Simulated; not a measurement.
# GdCu2Cr3, r2SCAN: a self-consistent calculation at fixed positions

Program: an electronic-structure code (development build), plane waves with its own PAW datasets. The cell is a known structure type with other elements put in, at an estimated volume. It was generated, and needn't be a real material.

## Input

Lengths are in Å, energies in eV and positions fractional. Keys for the starting density, mixing and convergence are left out.

```yaml
crystal:
  lattice:
    - [5.22237773, 0.0, 0.0]
    - [-2.61118886, 4.5227157, 0.0]
    - [0.0, 0.0, 4.06185944]
  atoms:
    - { symbol: Gd, position: [0.0, 0.0, 0.0], spin: 7.0 }
    - { symbol: Cu, position: [0.3333, 0.6667, 0.0], spin: -1.0 }
    - { symbol: Cu, position: [0.6666, 0.3333, 0.0], spin: 1.0 }
    - { symbol: Cr, position: [0.5, 0.0, 0.5], spin: -3.0 }
    - { symbol: Cr, position: [0.5, 0.5, 0.5], spin: 3.0 }
    - { symbol: Cr, position: [0.0, 0.5, 0.5], spin: -3.0 }
kpoints:
  mp_grid: { grid: [4, 4, 5], shift: [0.0, 0.0, 0.5] }
magnetization:
  spin_polarized: true
scf:
  occupations: { method: fermi_dirac }
hamiltonian:
  pseudopotentials: { kind: paw }
  xc: r2scan
basis:
  ecutwfc: 500
```

## Result

- Free energy: -32755.8239 eV per cell, -5459.3040 eV per atom (its zero depends on the PAW datasets)
- Energy extrapolated to zero smearing: -32755.7621 eV per cell
- Valence electrons: 98
- k-points at the start of the run: 30
- Spin: collinear
- Total spin moment of the cell: about 3.8 μB

Electrons near each atom are the smooth valence density's integral over a sphere (radii in Å: Gd 1.40, Cu 1.40, Cr 1.40). The spheres may overlap, only waves up to 11 Å⁻¹ are summed, and the values aren't ionic charges. The spin moments are the program's own, from other spheres that don't overlap.

| Atom | Electrons | Spin moment, μB |
|---|---|---|
| Gd 1 | 15.67 | 7.14 |
| Cu 2 | 18.87 | -0.05 |
| Cu 3 | 18.87 | -0.05 |
| Cr 4 | 13.41 | -3.15 |
| Cr 5 | 13.41 | 3.15 |
| Cr 6 | 13.41 | -3.15 |

Long-wave Fourier components of the smooth valence density, as its integral over the cell times exp(-iG·r), in electrons:

| h k l | d, Å | Re | Im |
|---|---|---|---|
| 0 1 0 | 4.523 | -14.7 | 0.00 |
| 1 0 0 | 4.523 | -14.7 | -0.01 |
| 1 -1 0 | 4.523 | -14.7 | -0.01 |
| 0 0 1 | 4.062 | 12.3 | 0.00 |
| 0 1 1 | 3.022 | 5.25 | 0.00 |
| 0 1 -1 | 3.022 | 5.25 | 0.00 |
| 1 0 1 | 3.022 | 5.25 | 0.00 |
| 1 0 -1 | 3.022 | 5.25 | 0.00 |
| 1 -1 1 | 3.022 | 5.21 | 0.00 |
| 1 -1 -1 | 3.022 | 5.21 | 0.00 |
| 1 1 0 | 2.611 | 27.7 | 0.01 |
| 1 -2 0 | 2.611 | 27.8 | 0.01 |
| 2 -1 0 | 2.611 | 27.8 | 0.02 |
| 0 2 0 | 2.261 | 17.8 | 0.00 |

This state isn't known to be the ground state.
